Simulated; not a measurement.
# Co2V4O8, PBE +U: a self-consistent calculation at fixed positions

Program: an electronic-structure code (development build), plane waves with its own PAW datasets. The cell is a known structure type with other elements put in, at an estimated volume. It was generated, and needn't be a real material.

## Input

Lengths are in Å, energies in eV and positions fractional. Keys for the starting density, mixing and convergence are left out.

```yaml
crystal:
  lattice:
    - [0.0, 3.98610033, 3.98610033]
    - [3.98610033, 0.0, 3.98610033]
    - [3.98610033, 3.98610033, 0.0]
  atoms:
    - { symbol: Co, position: [0.0, 0.0, 0.0], spin: 3.0 }
    - { symbol: Co, position: [0.25, 0.25, 0.25], spin: 3.0 }
    - { symbol: V, position: [0.625, 0.625, 0.625], spin: 2.0 }
    - { symbol: V, position: [0.125, 0.625, 0.625], spin: 2.0 }
    - { symbol: V, position: [0.625, 0.625, 0.125], spin: 2.0 }
    - { symbol: V, position: [0.625, 0.125, 0.625], spin: 2.0 }
    - { symbol: O, position: [0.376, 0.376, 0.376], spin: 0.0 }
    - { symbol: O, position: [0.378, 0.874, 0.874], spin: 0.0 }
    - { symbol: O, position: [0.376, 0.376, 0.872], spin: 0.0 }
    - { symbol: O, position: [0.874, 0.378, 0.874], spin: 0.0 }
    - { symbol: O, position: [0.872, 0.376, 0.376], spin: 0.0 }
    - { symbol: O, position: [0.874, 0.874, 0.874], spin: 0.0 }
    - { symbol: O, position: [0.376, 0.872, 0.376], spin: 0.0 }
    - { symbol: O, position: [0.874, 0.874, 0.378], spin: 0.0 }
kpoints:
  mp_grid: { grid: [4, 4, 4], shift: [0.0, 0.0, 0.0] }
magnetization:
  spin_polarized: true
scf:
  occupations: { method: fermi_dirac }
hamiltonian:
  pseudopotentials: { kind: paw }
  xc: pbe
  hubbard:
    projectors: all-electron-ortho-atomic
    sites:
      - { species: Co, l: d, u_eff: 4.4 }
      - { species: O, l: p, u_eff: 5.24 }
basis:
  ecutwfc: 420
```

## Result

- Free energy: -26425.1266 eV per cell, -1887.5090 eV per atom (its zero depends on the PAW datasets)
- Energy extrapolated to zero smearing: -26424.9888 eV per cell
- Valence electrons: 134
- k-points at the start of the run: 36 (the crystal's symmetry wasn't imposed)
- Spin: collinear
- Total spin moment of the cell: about 2.3 μB

Electrons near each atom are the smooth valence density's integral over a sphere (radii in Å: Co 1.39, V 1.40, O 0.95). The spheres may overlap, only waves up to 11 Å⁻¹ are summed, and the values aren't ionic charges. The spin moments are the program's own, from other spheres that don't overlap.

| Atom | Electrons | Spin moment, μB |
|---|---|---|
| Co 1 | 18.63 | 2.21 |
| Co 2 | 18.63 | 2.21 |
| V 3 | 13.16 | -1.19 |
| V 4 | 13.17 | 1.16 |
| V 5 | 13.16 | -1.19 |
| V 6 | 13.16 | -1.19 |
| O 7 | 5.96 | 0.02 |
| O 8 | 5.96 | 0.02 |
| O 9 | 5.96 | 0.02 |
| O 10 | 5.96 | 0.02 |
| O 11 | 5.96 | 0.02 |
| O 12 | 5.96 | 0.02 |
| O 13 | 5.96 | 0.02 |
| O 14 | 5.96 | 0.02 |

Long-wave Fourier components of the smooth valence density, as its integral over the cell times exp(-iG·r), in electrons:

| h k l | d, Å | Re | Im |
|---|---|---|---|
| 0 0 1 | 4.603 | -0.37 | 0.37 |
| 0 1 0 | 4.603 | -0.37 | 0.37 |
| 1 0 0 | 4.603 | -0.37 | 0.37 |
| 1 1 1 | 4.603 | -0.37 | -0.37 |
| 0 1 1 | 3.986 | 0.00 | -0.05 |
| 1 0 1 | 3.986 | 0.00 | 0.05 |
| 1 1 0 | 3.986 | 0.00 | 0.05 |
| 0 1 -1 | 2.819 | 24.1 | 0.00 |
| 1 0 -1 | 2.819 | 24.2 | 0.00 |
| 1 1 2 | 2.819 | 24.1 | 0.00 |
| 1 2 1 | 2.819 | 24.1 | 0.00 |
| 1 -1 0 | 2.819 | 24.2 | 0.00 |
| 2 1 1 | 2.819 | 24.2 | 0.00 |
| 0 1 2 | 2.404 | 20.7 | 20.7 |

This state isn't known to be the ground state.
